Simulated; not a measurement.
# Fe4Ge2O8, PBE +U: a self-consistent calculation at fixed positions

Program: an electronic-structure code (development build), plane waves with its own PAW datasets. The cell is a known structure type with other elements put in, at an estimated volume. It was generated, and needn't be a real material.

## Input

Lengths are in Å, energies in eV and positions fractional. Keys for the starting density, mixing and convergence are left out.

```yaml
crystal:
  lattice:
    - [0.0, 3.9246815, 3.9246815]
    - [3.9246815, 0.0, 3.9246815]
    - [3.9246815, 3.9246815, 0.0]
  atoms:
    - { symbol: Fe, position: [0.0, 0.0, 0.0] }
    - { symbol: Fe, position: [0.5, 0.0, 0.0] }
    - { symbol: Fe, position: [0.0, 0.0, 0.5] }
    - { symbol: Fe, position: [0.0, 0.5, 0.0] }
    - { symbol: Ge, position: [0.625, 0.625, 0.625] }
    - { symbol: Ge, position: [0.375, 0.375, 0.375] }
    - { symbol: O, position: [0.7498, 0.7498, 0.2506] }
    - { symbol: O, position: [0.2502, 0.7494, 0.2502] }
    - { symbol: O, position: [0.7498, 0.7498, 0.7498] }
    - { symbol: O, position: [0.7494, 0.2502, 0.2502] }
    - { symbol: O, position: [0.7498, 0.2506, 0.7498] }
    - { symbol: O, position: [0.2502, 0.2502, 0.7494] }
    - { symbol: O, position: [0.2506, 0.7498, 0.7498] }
    - { symbol: O, position: [0.2502, 0.2502, 0.2502] }
kpoints:
  mp_grid: { grid: [4, 4, 4], shift: [0.0, 0.0, 0.0] }
magnetization:
  spin_polarized: true
scf:
  occupations: { method: fermi_dirac }
hamiltonian:
  pseudopotentials: { kind: paw }
  xc: pbe
  hubbard:
    projectors: all-electron-ortho-atomic
    sites: [{ species: Fe, l: d, u: 6.94, j: 0.41 }]
basis:
  ecutwfc: 420
```

## Result

- Free energy: -31036.6953 eV per cell, -2216.9068 eV per atom (its zero depends on the PAW datasets)
- Energy extrapolated to zero smearing: -31036.6953 eV per cell
- Valence electrons: 140
- k-points at the start of the run: 36 (the crystal's symmetry wasn't imposed)
- Spin: collinear
- Total spin moment of the cell: about 0.0 μB

Electrons near each atom are the smooth valence density's integral over a sphere (radii in Å: Fe 1.40, Ge 1.40, O 0.95). The spheres may overlap, only waves up to 11 Å⁻¹ are summed, and the values aren't ionic charges. The spin moments are the program's own, from other spheres that don't overlap.

| Atom | Electrons | Spin moment, μB |
|---|---|---|
| Fe 1 | 16.58 | -3.32 |
| Fe 2 | 16.58 | -3.32 |
| Fe 3 | 16.58 | 3.32 |
| Fe 4 | 16.58 | 3.32 |
| Ge 5 | 15.87 | 0.00 |
| Ge 6 | 15.87 | 0.00 |
| O 7 | 5.99 | -0.03 |
| O 8 | 5.99 | -0.03 |
| O 9 | 5.99 | 0.03 |
| O 10 | 5.99 | 0.03 |
| O 11 | 5.99 | -0.03 |
| O 12 | 5.99 | -0.03 |
| O 13 | 5.99 | 0.03 |
| O 14 | 5.99 | 0.03 |

Long-wave Fourier components of the smooth valence density, as its integral over the cell times exp(-iG·r), in electrons:

| h k l | d, Å | Re | Im |
|---|---|---|---|
| 0 1 0 | 4.532 | 10.8 | 0.00 |
| 1 0 0 | 4.532 | 10.8 | 0.00 |
| 0 0 1 | 4.532 | 10.8 | 0.00 |
| 1 1 1 | 4.532 | -10.8 | 0.00 |
| 1 -1 0 | 2.775 | 18.4 | 0.00 |
| 0 1 -1 | 2.775 | 18.3 | 0.00 |
| 1 0 -1 | 2.775 | 18.4 | 0.00 |
| 1 2 1 | 2.775 | -18.4 | 0.00 |
| 2 1 1 | 2.775 | -18.3 | 0.00 |
| 1 1 2 | 2.775 | -18.4 | 0.00 |
| 0 2 1 | 2.367 | 31.2 | 0.00 |
| 1 -1 1 | 2.367 | -31.2 | 0.00 |
| 1 -1 -1 | 2.367 | -31.2 | 0.00 |
| 2 0 1 | 2.367 | 31.2 | 0.00 |

This state isn't known to be the ground state.
